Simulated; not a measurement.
# TiF6Li2, PBE: a self-consistent calculation at fixed positions

Program: an electronic-structure code (development build), plane waves with its own PAW datasets. The cell is a known structure type with other elements put in, at an estimated volume. It was generated, and needn't be a real material.

## Input

Lengths are in Å, energies in eV and positions fractional. Keys for the starting density, mixing and convergence are left out.

```yaml
crystal:
  lattice:
    - [2.495718, 4.322711, 0.0]
    - [-2.495718, 4.322711, 0.0]
    - [0.0, 0.0, 4.643281]
  atoms:
    - { symbol: Ti, position: [0.0, 0.0, 0.0] }
    - { symbol: F, position: [0.329, 0.671, 0.259] }
    - { symbol: F, position: [0.0, 0.329, 0.259] }
    - { symbol: F, position: [0.671, 0.0, 0.259] }
    - { symbol: F, position: [0.0, 0.671, 0.741] }
    - { symbol: F, position: [0.671, 0.329, 0.741] }
    - { symbol: F, position: [0.329, 0.0, 0.741] }
    - { symbol: Li, position: [0.3333, 0.3334, 0.5] }
    - { symbol: Li, position: [0.6667, 0.6666, 0.5] }
kpoints:
  mp_grid: { grid: [4, 4, 4], shift: [0.0, 0.0, 0.0] }
magnetization:
  spin_polarized: false
scf:
  occupations: { method: methfessel_paxton, width: 0.0338 }
  lower_state_search: "off"
hamiltonian:
  pseudopotentials: { kind: paw }
  xc: pbe
basis:
  ecutwfc: 420
```

## Result

- Free energy: -7770.7820 eV per cell, -863.4202 eV per atom (its zero depends on the PAW datasets)
- Energy extrapolated to zero smearing: -7770.7820 eV per cell
- Valence electrons: 60
- k-points at the start of the run: 24
- Spin: not polarised

Electrons near each atom are the smooth valence density's integral over a sphere (radii in Å: Ti 1.40, F 0.96, Li 1.40). The spheres may overlap, only waves up to 11 Å⁻¹ are summed, and the values aren't ionic charges.

| Atom | Electrons |
|---|---|
| Ti 1 | 10.94 |
| F 2 | 6.68 |
| F 3 | 6.68 |
| F 4 | 6.68 |
| F 5 | 6.68 |
| F 6 | 6.68 |
| F 7 | 6.68 |
| Li 8 | 3.47 |
| Li 9 | 3.47 |

Long-wave Fourier components of the smooth valence density, as the integral over the cell of the density times exp(-iG·r), in electrons:

| h k l | d, Å | Re | Im |
|---|---|---|---|
| 0 0 1 | 4.643 | 2.39 | 0.00 |
| 1 0 0 | 4.323 | 7.14 | 0.00 |
| 1 1 0 | 4.323 | 7.14 | 0.00 |
| 0 1 0 | 4.323 | 7.14 | 0.00 |
| 1 0 1 | 3.164 | 9.09 | 0.00 |
| 1 0 -1 | 3.164 | 9.09 | 0.00 |
| 1 1 1 | 3.164 | 9.09 | 0.00 |
| 1 1 -1 | 3.164 | 9.09 | 0.00 |
| 0 1 1 | 3.164 | 9.09 | 0.00 |
| 0 1 -1 | 3.164 | 9.09 | 0.00 |
| 2 1 0 | 2.496 | -5.18 | 0.00 |
| 1 -1 0 | 2.496 | -5.18 | 0.00 |
| 1 2 0 | 2.496 | -5.18 | 0.00 |
| 0 0 2 | 2.322 | -18.6 | 0.00 |

This state isn't known to be the ground state.
